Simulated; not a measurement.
# Gd6Sb2O6, PBEsol: a self-consistent calculation at fixed positions

Program: an electronic-structure code (development build), plane waves with its own PAW datasets. The cell is a slab in vacuum. It was generated, and needn't be a real material.

## Input

Lengths are in Å, energies in eV and positions fractional. Keys for the starting density, mixing and convergence are left out.

```yaml
crystal:
  lattice:
    - [11.962744, 0.0, 0.0]
    - [-0.299212, -3.956883, 0.0]
    - [0.0, 0.0, 21.3474209]
  atoms:
    - { symbol: Gd, position: [0.374047, 0.525169, 0.57050738] }
    - { symbol: Gd, position: [0.383904, 0.004263, 0.42684555] }
    - { symbol: Gd, position: [0.126035, 0.488006, 0.45354012] }
    - { symbol: Gd, position: [0.622563, 0.025016, 0.5535015] }
    - { symbol: Gd, position: [0.840593, 0.980932, 0.43574402] }
    - { symbol: Gd, position: [0.920742, 0.476723, 0.56792644] }
    - { symbol: Sb, position: [0.613447, 0.517673, 0.43006324] }
    - { symbol: Sb, position: [0.12537, 0.006419, 0.57172324] }
    - { symbol: O, position: [0.311957, 0.553652, 0.46829998] }
    - { symbol: O, position: [0.438023, 0.018314, 0.53429623] }
    - { symbol: O, position: [0.93478, 0.512266, 0.45263374] }
    - { symbol: O, position: [0.800755, 0.9764, 0.5451711] }
    - { symbol: O, position: [0.16348, 0.039609, 0.39817456] }
    - { symbol: O, position: [0.586098, 0.504976, 0.60182544] }
kpoints:
  mp_grid: { grid: [2, 5, 1], shift: [0.0, 0.0, 0.0] }
magnetization:
  spin_polarized: false
scf:
  occupations: { method: fermi_dirac }
  lower_state_search: "off"
hamiltonian:
  pseudopotentials: { kind: paw }
  xc: pbesol
efield:
  axis: 3
  dipole_correction: true
basis:
  ecutwfc: 420
```

## Result

- Free energy: -71524.6637 eV per cell, -5108.9046 eV per atom (its zero depends on the PAW datasets)
- Energy extrapolated to zero smearing: -71522.2413 eV per cell
- Valence electrons: 174
- k-points at the start of the run: 6
- Spin: not polarised

Electrons near each atom are the smooth valence density's integral over a sphere (radii in Å: Gd 1.40, Sb 1.40, O 0.95). The spheres may overlap, only waves up to 11 Å⁻¹ are summed, and the values aren't ionic charges.

| Atom | Electrons |
|---|---|
| Gd 1 | 15.90 |
| Gd 2 | 15.88 |
| Gd 3 | 15.95 |
| Gd 4 | 16.01 |
| Gd 5 | 15.87 |
| Gd 6 | 15.82 |
| Sb 7 | 13.10 |
| Sb 8 | 13.15 |
| O 9 | 5.68 |
| O 10 | 5.67 |
| O 11 | 5.64 |
| O 12 | 5.62 |
| O 13 | 5.50 |
| O 14 | 5.54 |

Long-wave Fourier components of the smooth valence density, as its integral over the cell times exp(-iG·r), in electrons:

| h k l | d, Å | Re | Im |
|---|---|---|---|
| 0 0 1 | 21.347 | -158 | 1.01 |
| 1 0 0 | 11.929 | -4.01 | -3.87 |
| 0 0 2 | 10.674 | 114 | -1.64 |
| 1 0 1 | 10.413 | 0.20 | 1.08 |
| 1 0 -1 | 10.413 | 6.06 | 5.22 |
| 1 0 2 | 7.954 | 4.11 | 2.46 |
| 1 0 -2 | 7.954 | -5.89 | -5.21 |
| 0 0 3 | 7.116 | -55.3 | 1.63 |
| 1 0 3 | 6.111 | -7.53 | -5.68 |
| 1 0 -3 | 6.111 | 4.11 | 4.64 |
| 2 0 0 | 5.964 | 4.86 | 5.30 |
| 2 0 1 | 5.744 | -2.88 | 1.10 |
| 2 0 -1 | 5.744 | -5.55 | -12.8 |
| 0 0 4 | 5.337 | -2.62 | -0.96 |

This state isn't known to be the ground state.
